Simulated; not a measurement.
# Ho4InGe4Ru2, r2SCAN: a self-consistent calculation at fixed positions

Program: an electronic-structure code (development build), plane waves with its own PAW datasets. The cell is a known structure type with other elements put in, at an estimated volume. It was generated, and needn't be a real material.

## Input

Lengths are in Å, energies in eV and positions fractional. Keys for the starting density, mixing and convergence are left out.

```yaml
crystal:
  lattice:
    - [0.0, 4.224812, 0.0]
    - [7.71336, -2.112406, 0.0]
    - [2.238435, 0.0, -6.651382]
  atoms:
    - { symbol: Ho, position: [0.40864, 0.81728, 0.38996] }
    - { symbol: Ho, position: [0.59136, 0.18272, 0.61004] }
    - { symbol: Ho, position: [0.34464, 0.68928, 0.93711] }
    - { symbol: Ho, position: [0.65536, 0.31072, 0.06289] }
    - { symbol: In, position: [0.0, 0.0, 0.0] }
    - { symbol: Ge, position: [0.20256, 0.40512, 0.7317] }
    - { symbol: Ge, position: [0.79744, 0.59488, 0.2683] }
    - { symbol: Ge, position: [0.06447, 0.12894, 0.338] }
    - { symbol: Ge, position: [0.93553, 0.87106, 0.662] }
    - { symbol: Ru, position: [0.21701, 0.43402, 0.3573] }
    - { symbol: Ru, position: [0.78299, 0.56598, 0.6427] }
kpoints:
  mp_grid: { grid: [5, 3, 3], shift: [0.5, 0.0, 0.5] }
magnetization:
  spin_polarized: false
scf:
  occupations: { method: fermi_dirac }
  lower_state_search: standard
hamiltonian:
  pseudopotentials: { kind: paw }
  xc: r2scan
basis:
  ecutwfc: 500
```

## Result

- Free energy: -79924.8620 eV per cell, -7265.8965 eV per atom (its zero depends on the PAW datasets)
- Energy extrapolated to zero smearing: -79924.1139 eV per cell
- Valence electrons: 185
- k-points at the start of the run: 23
- Spin: not polarised

Electrons near each atom are the smooth valence density's integral over a sphere (radii in Å: Ho 1.40, In 1.40, Ge 1.40, Ru 1.40). The spheres may overlap, only waves up to 11 Å⁻¹ are summed, and the values aren't ionic charges.

| Atom | Electrons |
|---|---|
| Ho 1 | 19.00 |
| Ho 2 | 19.00 |
| Ho 3 | 18.98 |
| Ho 4 | 18.98 |
| In 5 | 11.53 |
| Ge 6 | 13.37 |
| Ge 7 | 13.37 |
| Ge 8 | 13.35 |
| Ge 9 | 13.35 |
| Ru 10 | 15.42 |
| Ru 11 | 15.42 |

Long-wave Fourier components of the smooth valence density, as its integral over the cell times exp(-iG·r), in electrons:

| h k l | d, Å | Re | Im |
|---|---|---|---|
| 0 1 0 | 7.311 | -17.3 | 0.00 |
| 0 0 1 | 6.651 | -17.2 | 0.00 |
| 0 1 1 | 5.955 | -5.98 | 0.00 |
| 0 1 -1 | 4.286 | -2.09 | 0.00 |
| 1 0 0 | 4.059 | -3.38 | 0.00 |
| 1 -1 0 | 4.059 | -3.38 | 0.00 |
| 0 2 1 | 3.747 | -8.17 | 0.00 |
| 0 2 0 | 3.655 | -11.3 | 0.00 |
| 1 0 1 | 3.610 | -6.20 | 0.00 |
| 1 -1 -1 | 3.610 | -6.19 | 0.00 |
| 0 1 2 | 3.473 | -8.64 | 0.00 |
| 1 0 -1 | 3.336 | 3.13 | 0.00 |
| 1 -1 1 | 3.336 | 3.13 | 0.00 |
| 1 1 0 | 3.192 | 19.2 | 0.00 |

This state isn't known to be the ground state.
